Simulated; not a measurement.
# Cd6Sb2Cl6, a composed functional: a self-consistent calculation at fixed positions

Program: an electronic-structure code (development build), plane waves with its own PAW datasets. The cell is a known structure type with other elements put in, then strained and with its atoms displaced. It was generated, and needn't be a real material.

## Input

Lengths are in Å, energies in eV and positions fractional. Keys for the starting density, mixing and convergence are left out.

```yaml
crystal:
  lattice:
    - [4.062033, 7.001708, -0.091492]
    - [-3.674767, 6.77812, -0.060326]
    - [-0.029125, -0.08191, 7.594359]
  atoms:
    - { symbol: Cd, position: [0.995864, 0.010479, 0.506108] }
    - { symbol: Cd, position: [0.502701, 0.50394, 0.989782] }
    - { symbol: Cd, position: [0.001733, 0.496243, 0.003429] }
    - { symbol: Cd, position: [0.498811, 0.00524, 0.997139] }
    - { symbol: Cd, position: [0.337286, 0.336944, 0.486149] }
    - { symbol: Cd, position: [0.676112, 0.658418, 0.504685] }
    - { symbol: Sb, position: [0.330413, 0.3245, 0.834232] }
    - { symbol: Sb, position: [0.673637, 0.66806, 0.168744] }
    - { symbol: Cl, position: [0.153828, 0.165036, 0.332183] }
    - { symbol: Cl, position: [0.667429, 0.158649, 0.328197] }
    - { symbol: Cl, position: [0.171441, 0.663491, 0.341182] }
    - { symbol: Cl, position: [0.831186, 0.830895, 0.665847] }
    - { symbol: Cl, position: [0.322999, 0.84099, 0.667941] }
    - { symbol: Cl, position: [0.835886, 0.326503, 0.672791] }
kpoints:
  mp_grid: { grid: [3, 3, 3], shift: [0.0, 0.5, 0.5] }
magnetization:
  spin_polarized: false
scf:
  occupations: { method: fermi_dirac, width: 0.139 }
  lower_state_search: "off"
hamiltonian:
  pseudopotentials: { kind: paw }
  xc: { exchange: { rpbe: 0.16, b88: 0.84 }, correlation: lda }
basis:
  ecutwfc: 420
```

## Result

- Free energy: -69698.3460 eV per cell, -4978.4533 eV per atom (its zero depends on the PAW datasets)
- Energy extrapolated to zero smearing: -69698.3456 eV per cell
- Valence electrons: 192
- k-points at the start of the run: 14
- Spin: not polarised

Electrons near each atom are the smooth valence density's integral over a sphere (radii in Å: Cd 1.40, Sb 1.40, Cl 1.28). The spheres may overlap, only waves up to 11 Å⁻¹ are summed, and the values aren't ionic charges.

| Atom | Electrons |
|---|---|
| Cd 1 | 18.68 |
| Cd 2 | 18.74 |
| Cd 3 | 18.77 |
| Cd 4 | 18.90 |
| Cd 5 | 18.72 |
| Cd 6 | 18.72 |
| Sb 7 | 13.43 |
| Sb 8 | 13.41 |
| Cl 9 | 6.25 |
| Cl 10 | 6.25 |
| Cl 11 | 6.29 |
| Cl 12 | 6.25 |
| Cl 13 | 6.25 |
| Cl 14 | 6.30 |

Long-wave Fourier components of the smooth valence density, as its integral over the cell times exp(-iG·r), in electrons:

| h k l | d, Å | Re | Im |
|---|---|---|---|
| 0 0 1 | 7.593 | -5.15 | 0.79 |
| 1 0 0 | 6.907 | -23.5 | 1.30 |
| 1 1 0 | 6.880 | -25.8 | -1.03 |
| 0 1 0 | 6.580 | -25.0 | -2.43 |
| 1 1 -1 | 5.154 | -19.7 | -2.42 |
| 1 0 -1 | 5.153 | -35.8 | -0.30 |
| 1 0 1 | 5.067 | -17.3 | -1.43 |
| 1 1 1 | 5.045 | -34.9 | 1.63 |
| 0 1 -1 | 4.983 | -33.2 | -1.19 |
| 0 1 1 | 4.962 | -15.6 | 1.20 |
| 2 1 0 | 4.046 | 43.4 | -3.65 |
| 1 -1 0 | 3.864 | 42.5 | -0.52 |
| 1 2 0 | 3.849 | 42.4 | 0.40 |
| 0 0 2 | 3.796 | 66.6 | 2.84 |

This state isn't known to be the ground state.
